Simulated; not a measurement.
# W2Rh2O8, PBE: a self-consistent calculation at fixed positions

Program: an electronic-structure code (development build), plane waves with its own PAW datasets. The cell is a known structure type with other elements put in, at an estimated volume. It was generated, and needn't be a real material.

## Input

Lengths are in Å, energies in eV and positions fractional. Keys for the starting density, mixing and convergence are left out.

```yaml
crystal:
  lattice:
    - [4.74846, 0.0, 0.0]
    - [0.0, 5.718146, 0.0]
    - [-0.014745, 0.0, 4.968369]
  atoms:
    - { symbol: W, position: [0.0, 0.1808, 0.25] }
    - { symbol: W, position: [0.0, 0.8192, 0.75] }
    - { symbol: Rh, position: [0.5, 0.3215, 0.75] }
    - { symbol: Rh, position: [0.5, 0.6785, 0.25] }
    - { symbol: O, position: [0.2158, 0.1068, 0.5833] }
    - { symbol: O, position: [0.7842, 0.1068, 0.9167] }
    - { symbol: O, position: [0.7842, 0.8932, 0.4167] }
    - { symbol: O, position: [0.2158, 0.8932, 0.0833] }
    - { symbol: O, position: [0.2623, 0.385, 0.0912] }
    - { symbol: O, position: [0.7377, 0.385, 0.4088] }
    - { symbol: O, position: [0.7377, 0.615, 0.9088] }
    - { symbol: O, position: [0.2623, 0.615, 0.5912] }
kpoints:
  mp_grid: { grid: [4, 3, 4], shift: [0.5, 0.0, 0.0] }
magnetization:
  spin_polarized: false
scf:
  occupations: { method: gaussian, width: 0.0624 }
  lower_state_search: "off"
hamiltonian:
  pseudopotentials: { kind: paw }
  xc: pbe
basis:
  ecutwfc: 420
```

## Result

- Free energy: -38112.0733 eV per cell, -3176.0061 eV per atom (its zero depends on the PAW datasets)
- Energy extrapolated to zero smearing: -38112.0661 eV per cell
- Valence electrons: 110
- k-points at the start of the run: 16
- Spin: not polarised

Electrons near each atom are the smooth valence density's integral over a sphere (radii in Å: W 1.40, Rh 1.40, O 0.95). The spheres may overlap, only waves up to 11 Å⁻¹ are summed, and the values aren't ionic charges.

| Atom | Electrons |
|---|---|
| W 1 | 13.08 |
| W 2 | 13.08 |
| Rh 3 | 16.44 |
| Rh 4 | 16.44 |
| O 5 | 5.76 |
| O 6 | 5.76 |
| O 7 | 5.76 |
| O 8 | 5.76 |
| O 9 | 5.72 |
| O 10 | 5.72 |
| O 11 | 5.72 |
| O 12 | 5.72 |

Long-wave Fourier components of the smooth valence density, as its integral over the cell times exp(-iG·r), in electrons:

| h k l | d, Å | Re | Im |
|---|---|---|---|
| 0 1 0 | 5.718 | -2.47 | 0.00 |
| 1 0 0 | 4.748 | -4.10 | 0.00 |
| 0 1 1 | 3.750 | 5.35 | 0.00 |
| 0 1 -1 | 3.750 | -5.35 | 0.00 |
| 1 1 0 | 3.653 | 22.1 | 0.00 |
| 1 -1 0 | 3.653 | 22.1 | 0.00 |
| 1 1 -1 | 2.946 | 29.3 | 0.00 |
| 1 -1 -1 | 2.946 | -29.3 | 0.00 |
| 1 1 1 | 2.940 | -30.2 | 0.00 |
| 1 -1 1 | 2.940 | 30.2 | 0.00 |
| 0 2 0 | 2.859 | -15.4 | 0.00 |
| 0 0 2 | 2.484 | -15.1 | 0.00 |
| 0 2 1 | 2.478 | -6.77 | 0.00 |
| 0 2 -1 | 2.478 | 6.77 | 0.00 |

This state isn't known to be the ground state.
